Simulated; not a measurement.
# Ga4Au4Ca4, r2SCAN: a self-consistent calculation at fixed positions

Program: an electronic-structure code (development build), plane waves with its own PAW datasets. The cell is strained, with displaced atoms. It was generated, and needn't be a real material.

## Input

Lengths are in Å, energies in eV and positions fractional. Keys for the starting density, mixing and convergence are left out.

```yaml
crystal:
  lattice:
    - [7.376556, -0.013967, 0.022894]
    - [-0.008712, 4.50614, 0.043372]
    - [0.024311, 0.073844, 7.833776]
  atoms:
    - { symbol: Ga, position: [0.206334, 0.270541, 0.122655] }
    - { symbol: Ga, position: [0.284308, 0.735827, 0.572429] }
    - { symbol: Ga, position: [0.676671, 0.220964, 0.378296] }
    - { symbol: Ga, position: [0.782472, 0.781968, 0.914441] }
    - { symbol: Au, position: [0.28225, 0.252797, 0.377251] }
    - { symbol: Au, position: [0.217592, 0.807492, 0.847225] }
    - { symbol: Au, position: [0.797153, 0.204936, 0.055453] }
    - { symbol: Au, position: [0.740362, 0.739281, 0.614751] }
    - { symbol: Ca, position: [0.986288, 0.237771, 0.72472] }
    - { symbol: Ca, position: [0.476372, 0.736234, 0.172688] }
    - { symbol: Ca, position: [0.503961, 0.31632, 0.78365] }
    - { symbol: Ca, position: [0.006643, 0.68581, 0.32854] }
kpoints:
  mp_grid: { grid: [3, 4, 3], shift: [0.5, 0.0, 0.0] }
magnetization:
  spin_polarized: false
scf:
  occupations: { method: methfessel_paxton, width: 0.0506 }
  lower_state_search: "off"
hamiltonian:
  pseudopotentials: { kind: paw }
  xc: r2scan
basis:
  ecutwfc: 500
```

## Result

- Free energy: -75106.5896 eV per cell, -6258.8825 eV per atom (its zero depends on the PAW datasets)
- Energy extrapolated to zero smearing: -75106.5897 eV per cell
- Valence electrons: 168
- k-points at the start of the run: 19
- Spin: not polarised

Electrons near each atom are the smooth valence density's integral over a sphere (radii in Å: Ga 1.40, Au 1.40, Ca 1.40). The spheres may overlap, only waves up to 11 Å⁻¹ are summed, and the values aren't ionic charges.

| Atom | Electrons |
|---|---|
| Ga 1 | 12.60 |
| Ga 2 | 12.33 |
| Ga 3 | 11.87 |
| Ga 4 | 12.51 |
| Au 5 | 18.24 |
| Au 6 | 18.03 |
| Au 7 | 18.05 |
| Au 8 | 17.98 |
| Ca 9 | 8.50 |
| Ca 10 | 8.46 |
| Ca 11 | 8.43 |
| Ca 12 | 8.47 |

Long-wave Fourier components of the smooth valence density, as its integral over the cell times exp(-iG·r), in electrons:

| h k l | d, Å | Re | Im |
|---|---|---|---|
| 0 0 1 | 7.833 | 0.66 | 4.22 |
| 1 0 0 | 7.376 | 1.91 | -1.55 |
| 1 0 1 | 5.387 | 2.03 | 12.8 |
| 1 0 -1 | 5.353 | 16.2 | 4.39 |
| 0 1 0 | 4.505 | 4.19 | -0.33 |
| 0 1 1 | 3.938 | -26.4 | -3.00 |
| 0 0 2 | 3.916 | -0.03 | 6.04 |
| 0 1 -1 | 3.874 | 42.4 | -9.56 |
| 1 -1 0 | 3.852 | 3.45 | 2.90 |
| 1 1 0 | 3.838 | 2.22 | 5.45 |
| 2 0 0 | 3.688 | -57.8 | 3.07 |
| 1 -1 -1 | 3.474 | -10.4 | 9.53 |
| 1 1 1 | 3.474 | 18.7 | 5.38 |
| 1 0 2 | 3.468 | 12.8 | 14.6 |

This state isn't known to be the ground state.
